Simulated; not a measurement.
# Ti2O4, r2SCAN with spin-orbit coupling: a self-consistent calculation at fixed positions

Program: an electronic-structure code (development build), plane waves with its own PAW datasets. The cell matches entry 1530151 of the Crystallography Open Database, at 1.000 times its volume per atom.

## Input

Lengths are in Å, energies in eV and positions fractional. Keys for the starting density, mixing and convergence are left out.

```yaml
crystal:
  lattice:
    - [-1.89, 1.89, 4.755]
    - [1.89, -1.89, 4.755]
    - [1.89, 1.89, -4.755]
  atoms:
    - { symbol: Ti, position: [0.0, 0.0, 0.0], spin: 1, spin_axis: [0.34649, 0.34649, -0.87172] }
    - { symbol: Ti, position: [0.75, 0.25, 0.5], spin: 1, spin_axis: [0.34649, 0.34649, -0.87172] }
    - { symbol: O, position: [0.1775, 0.1775, 0.0] }
    - { symbol: O, position: [0.9275, 0.4275, 0.5] }
    - { symbol: O, position: [0.5725, 0.0725, 0.5] }
    - { symbol: O, position: [0.8225, 0.8225, 0.0] }
kpoints:
  mp_grid: { grid: [5, 5, 7], shift: [0.5, 0.5, 0.0] }
magnetization:
  noncollinear: true
  spin_orbit: true
scf:
  occupations: { method: fermi_dirac }
hamiltonian:
  pseudopotentials: { kind: paw_fr }
  xc: r2scan
basis:
  ecutwfc: 500
```

## Result

- Free energy: -7286.3341 eV per cell, -1214.3890 eV per atom (its zero depends on the PAW datasets)
- Energy extrapolated to zero smearing: -7286.3341 eV per cell
- Valence electrons: 48
- k-points at the start of the run: 54
- Spin: spinor wavefunctions, with every site's spin moment under 0.01 μB

Electrons near each atom are the smooth valence density's integral over a sphere (radii in Å: Ti 1.40, O 0.95). The spheres may overlap, only waves up to 11 Å⁻¹ are summed, and the values aren't ionic charges.

| Atom | Electrons |
|---|---|
| Ti 1 | 13.00 |
| Ti 2 | 13.00 |
| O 3 | 5.94 |
| O 4 | 5.94 |
| O 5 | 5.94 |
| O 6 | 5.94 |

Long-wave Fourier components of the smooth valence density, as its integral over the cell times exp(-iG·r), in electrons:

| h k l | d, Å | Re | Im |
|---|---|---|---|
| 1 0 -1 | 3.513 | 12.3 | -12.3 |
| 0 1 0 | 3.513 | 12.3 | -12.3 |
| 0 1 -1 | 3.513 | 12.3 | 12.3 |
| 1 0 0 | 3.513 | 12.3 | 12.3 |
| 2 1 -2 | 2.429 | -1.66 | -1.66 |
| 1 2 -2 | 2.429 | -1.66 | 1.66 |
| 1 2 -1 | 2.429 | -1.66 | -1.66 |
| 2 1 -1 | 2.429 | -1.66 | 1.66 |
| 2 2 -2 | 2.377 | 7.75 | 0.00 |
| 2 0 -1 | 2.330 | 2.41 | 0.00 |
| 0 2 -1 | 2.330 | 2.41 | 0.00 |
| 1 1 0 | 2.330 | 2.41 | 0.00 |
| 1 1 -2 | 2.330 | 2.41 | 0.00 |
| 1 -1 1 | 1.890 | 20.6 | 0.00 |

This state isn't known to be the ground state.
